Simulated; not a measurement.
# O6Ho2H6, PBE: a self-consistent calculation at fixed positions

Program: an electronic-structure code (development build), plane waves with its own PAW datasets. The cell comes from a database entry, at a slightly scaled volume.

## Input

Lengths are in Å, energies in eV and positions fractional. Keys for the starting density, mixing and convergence are left out.

```yaml
crystal:
  lattice:
    - [6.218347, 0.0, 0.0]
    - [-3.109173, 5.385251, 0.0]
    - [0.0, 0.0, 3.525979]
  atoms:
    - { symbol: O, position: [0.3951, 0.3112, 0.25] }
    - { symbol: O, position: [0.0839, 0.3951, 0.75] }
    - { symbol: O, position: [0.6888, 0.0839, 0.25] }
    - { symbol: O, position: [0.6049, 0.6888, 0.75] }
    - { symbol: O, position: [0.9161, 0.6049, 0.25] }
    - { symbol: O, position: [0.3112, 0.9161, 0.75] }
    - { symbol: Ho, position: [0.33333, 0.66667, 0.25] }
    - { symbol: Ho, position: [0.66666, 0.33333, 0.75] }
    - { symbol: H, position: [0.277054, 0.135931, 0.25] }
    - { symbol: H, position: [0.141123, 0.277054, 0.75] }
    - { symbol: H, position: [0.864069, 0.141123, 0.25] }
    - { symbol: H, position: [0.722946, 0.864069, 0.75] }
    - { symbol: H, position: [0.858877, 0.722946, 0.25] }
    - { symbol: H, position: [0.135931, 0.858877, 0.75] }
kpoints:
  mp_grid: { grid: [4, 4, 5], shift: [0.0, 0.0, 0.5] }
magnetization:
  spin_polarized: false
scf:
  occupations: { method: fermi_dirac }
  lower_state_search: "off"
hamiltonian:
  pseudopotentials: { kind: paw }
  xc: pbe
basis:
  ecutwfc: 420
```

## Result

- Free energy: -26142.9751 eV per cell, -1867.3554 eV per atom (its zero depends on the PAW datasets)
- Energy extrapolated to zero smearing: -26142.2505 eV per cell
- Valence electrons: 84
- k-points at the start of the run: 12
- Spin: not polarised

Electrons near each atom are the smooth valence density's integral over a sphere (radii in Å: O 0.95, Ho 1.40, H 0.66). The spheres may overlap, only waves up to 11 Å⁻¹ are summed, and the values aren't ionic charges.

| Atom | Electrons |
|---|---|
| O 1 | 5.87 |
| O 2 | 5.87 |
| O 3 | 5.87 |
| O 4 | 5.87 |
| O 5 | 5.87 |
| O 6 | 5.87 |
| Ho 7 | 18.89 |
| Ho 8 | 18.89 |
| H 9 | 1.08 |
| H 10 | 1.08 |
| H 11 | 1.08 |
| H 12 | 1.08 |
| H 13 | 1.08 |
| H 14 | 1.08 |

Long-wave Fourier components of the smooth valence density, as its integral over the cell times exp(-iG·r), in electrons:

| h k l | d, Å | Re | Im |
|---|---|---|---|
| 1 0 0 | 5.385 | -19.5 | 0.00 |
| 1 -1 0 | 5.385 | -19.5 | 0.00 |
| 0 1 0 | 5.385 | -19.5 | 0.00 |
| 2 -1 0 | 3.109 | 16.4 | 0.00 |
| 1 1 0 | 3.109 | 16.4 | 0.00 |
| 1 -2 0 | 3.109 | 16.4 | 0.00 |
| 0 1 1 | 2.950 | 15.2 | 0.00 |
| 0 1 -1 | 2.950 | -15.2 | 0.00 |
| 1 0 1 | 2.950 | -15.2 | 0.00 |
| 1 0 -1 | 2.950 | 15.2 | 0.00 |
| 1 -1 1 | 2.950 | 15.2 | 0.00 |
| 1 -1 -1 | 2.950 | -15.2 | 0.00 |
| 2 0 0 | 2.693 | -13.7 | 0.00 |
| 2 -2 0 | 2.693 | -13.7 | 0.00 |

This state isn't known to be the ground state.
